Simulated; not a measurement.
# O3CNH5, a composed functional: a self-consistent calculation at fixed positions

Program: an electronic-structure code (development build), plane waves with its own PAW datasets. The system is an isolated atom, molecule or cluster in a periodic box.

## Input

Lengths are in Å, energies in eV and positions fractional. Keys for the starting density, mixing and convergence are left out.

```yaml
crystal:
  lattice:
    - [10.37493, 0.0, 0.0]
    - [0.0, 10.917834, 0.0]
    - [0.0, 0.0, 11.895748]
  atoms:
    - { symbol: O, position: [0.577390847, 0.542825044, 0.352505795] }
    - { symbol: C, position: [0.466918641, 0.54002813, 0.41544944] }
    - { symbol: O, position: [0.49243186, 0.552622518, 0.530153189] }
    - { symbol: "N", position: [0.541399426, 0.444781704, 0.56983542] }
    - { symbol: O, position: [0.434352229, 0.372096206, 0.582786001] }
    - { symbol: H, position: [0.608432573, 0.626924495, 0.341507288] }
    - { symbol: H, position: [0.409960322, 0.627903794, 0.392574164] }
    - { symbol: H, position: [0.414716034, 0.462966907, 0.40244505] }
    - { symbol: H, position: [0.596184754, 0.40254055, 0.513290128] }
    - { symbol: H, position: [0.391567427, 0.407846288, 0.658492712] }
kpoints:
  mp_grid: { grid: [1, 1, 1], shift: [0.0, 0.0, 0.0] }
magnetization:
  spin_polarized: false
scf:
  occupations: { method: fermi_dirac, width: 0.0786 }
  lower_state_search: "off"
hamiltonian:
  pseudopotentials: { kind: paw }
  xc: { exchange: { slater: 0.87, pbe: 0.13 }, correlation: pbe }
basis:
  ecutwfc: 420
```

## Result

- Free energy: -2329.9562 eV per cell, -232.9956 eV per atom (its zero depends on the PAW datasets)
- Energy extrapolated to zero smearing: -2329.9562 eV per cell
- Valence electrons: 32
- k-points at the start of the run: 1
- Spin: not polarised

Electrons near each atom are the smooth valence density's integral over a sphere (radii in Å: O 0.95, C 1.06, N 1.02, H 0.66). The spheres may overlap, only waves up to 11 Å⁻¹ are summed, and the values aren't ionic charges.

| Atom | Electrons |
|---|---|
| O 1 | 5.99 |
| C 2 | 5.17 |
| O 3 | 6.02 |
| N 4 | 5.76 |
| O 5 | 5.89 |
| H 6 | 1.00 |
| H 7 | 0.80 |
| H 8 | 0.97 |
| H 9 | 1.00 |
| H 10 | 0.80 |

Long-wave Fourier components of the smooth valence density, as its integral over the cell times exp(-iG·r), in electrons:

| h k l | d, Å | Re | Im |
|---|---|---|---|
| 0 0 1 | 11.896 | -25.7 | -1.53 |
| 0 1 0 | 10.918 | -27.4 | -1.44 |
| 1 0 0 | 10.375 | -28.6 | 0.17 |
| 0 1 1 | 8.044 | 27.2 | 3.76 |
| 0 1 -1 | 8.044 | 16.7 | -0.53 |
| 1 0 1 | 7.819 | 25.8 | 1.57 |
| 1 0 -1 | 7.819 | 20.5 | -0.54 |
| 1 1 0 | 7.521 | 22.8 | 0.38 |
| 1 -1 0 | 7.521 | 26.4 | -2.02 |
| 1 1 1 | 6.357 | -25.3 | -3.13 |
| 1 1 -1 | 6.357 | -12.0 | 0.61 |
| 1 -1 1 | 6.357 | -18.7 | -0.01 |
| 1 -1 -1 | 6.357 | -23.4 | 2.80 |
| 0 0 2 | 5.948 | 11.6 | -0.66 |

This state isn't known to be the ground state.
